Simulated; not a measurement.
# P8Pa6, r2SCAN: a self-consistent calculation at fixed positions

Program: an electronic-structure code (development build), plane waves with its own PAW datasets. The cell is strained, with displaced atoms. It was generated, and needn't be a real material.

## Input

Lengths are in Å, energies in eV and positions fractional. Keys for the starting density, mixing and convergence are left out.

```yaml
crystal:
  lattice:
    - [-4.204525, 4.26054, 4.226039]
    - [4.187064, -4.198978, 4.147016]
    - [4.123178, 4.117631, -4.164477]
  atoms:
    - { symbol: P, position: [0.181968, 0.14483, 0.149333] }
    - { symbol: P, position: [0.848506, 0.518811, 0.016705] }
    - { symbol: P, position: [0.512153, 0.012178, 0.34368] }
    - { symbol: P, position: [0.015454, 0.849104, 0.520963] }
    - { symbol: P, position: [0.340403, 0.502124, 0.991544] }
    - { symbol: P, position: [0.654745, 0.66584, 0.669437] }
    - { symbol: P, position: [0.016431, 0.346174, 0.521613] }
    - { symbol: P, position: [0.495484, 0.000654, 0.832465] }
    - { symbol: Pa, position: [0.231503, 0.600175, 0.362557] }
    - { symbol: Pa, position: [0.370828, 0.254674, 0.626722] }
    - { symbol: Pa, position: [0.746535, 0.883041, 0.141682] }
    - { symbol: Pa, position: [0.158134, 0.768228, 0.877992] }
    - { symbol: Pa, position: [0.601002, 0.373301, 0.242562] }
    - { symbol: Pa, position: [0.902628, 0.147475, 0.763175] }
kpoints:
  mp_grid: { grid: [3, 3, 3], shift: [0.0, 0.0, 0.0] }
magnetization:
  spin_polarized: false
scf:
  occupations: { method: cold, width: 0.0302 }
  lower_state_search: "off"
hamiltonian:
  pseudopotentials: { kind: paw }
  xc: r2scan
basis:
  ecutwfc: 500
```

## Result

- Free energy: -88036.4455 eV per cell, -6288.3175 eV per atom (its zero depends on the PAW datasets)
- Energy extrapolated to zero smearing: -88036.4456 eV per cell
- Valence electrons: 118
- k-points at the start of the run: 14
- Spin: not polarised

Electrons near each atom are the smooth valence density's integral over a sphere (radii in Å: P 1.39, Pa 1.40). The spheres may overlap, only waves up to 11 Å⁻¹ are summed, and the values aren't ionic charges.

| Atom | Electrons |
|---|---|
| P 1 | 4.88 |
| P 2 | 4.68 |
| P 3 | 4.75 |
| P 4 | 4.77 |
| P 5 | 4.90 |
| P 6 | 4.65 |
| P 7 | 4.85 |
| P 8 | 4.77 |
| Pa 9 | 9.67 |
| Pa 10 | 9.71 |
| Pa 11 | 9.67 |
| Pa 12 | 9.77 |
| Pa 13 | 9.70 |
| Pa 14 | 9.69 |

Long-wave Fourier components of the smooth valence density, as the integral over the cell of the density times exp(-iG·r), in electrons:

| h k l | d, Å | Re | Im |
|---|---|---|---|
| 1 0 0 | 5.965 | -0.80 | -4.91 |
| 1 -1 0 | 5.957 | 1.38 | 1.08 |
| 1 0 -1 | 5.909 | -3.77 | -2.36 |
| 0 1 0 | 5.886 | -0.29 | -2.11 |
| 0 1 -1 | 5.879 | 0.28 | 0.18 |
| 0 0 1 | 5.843 | 1.52 | 0.01 |
| 1 -1 1 | 4.188 | -1.61 | -0.76 |
| 1 1 -1 | 4.186 | -3.60 | -4.55 |
| 1 -1 -1 | 4.154 | -0.61 | -0.05 |
| 2 -1 0 | 3.457 | -6.72 | 14.7 |
| 2 0 -1 | 3.447 | 4.09 | -9.75 |
| 2 -1 -1 | 3.436 | -4.20 | 10.0 |
| 1 -2 1 | 3.418 | -3.86 | -12.0 |
| 1 1 0 | 3.415 | 4.04 | 11.2 |

This state isn't known to be the ground state.
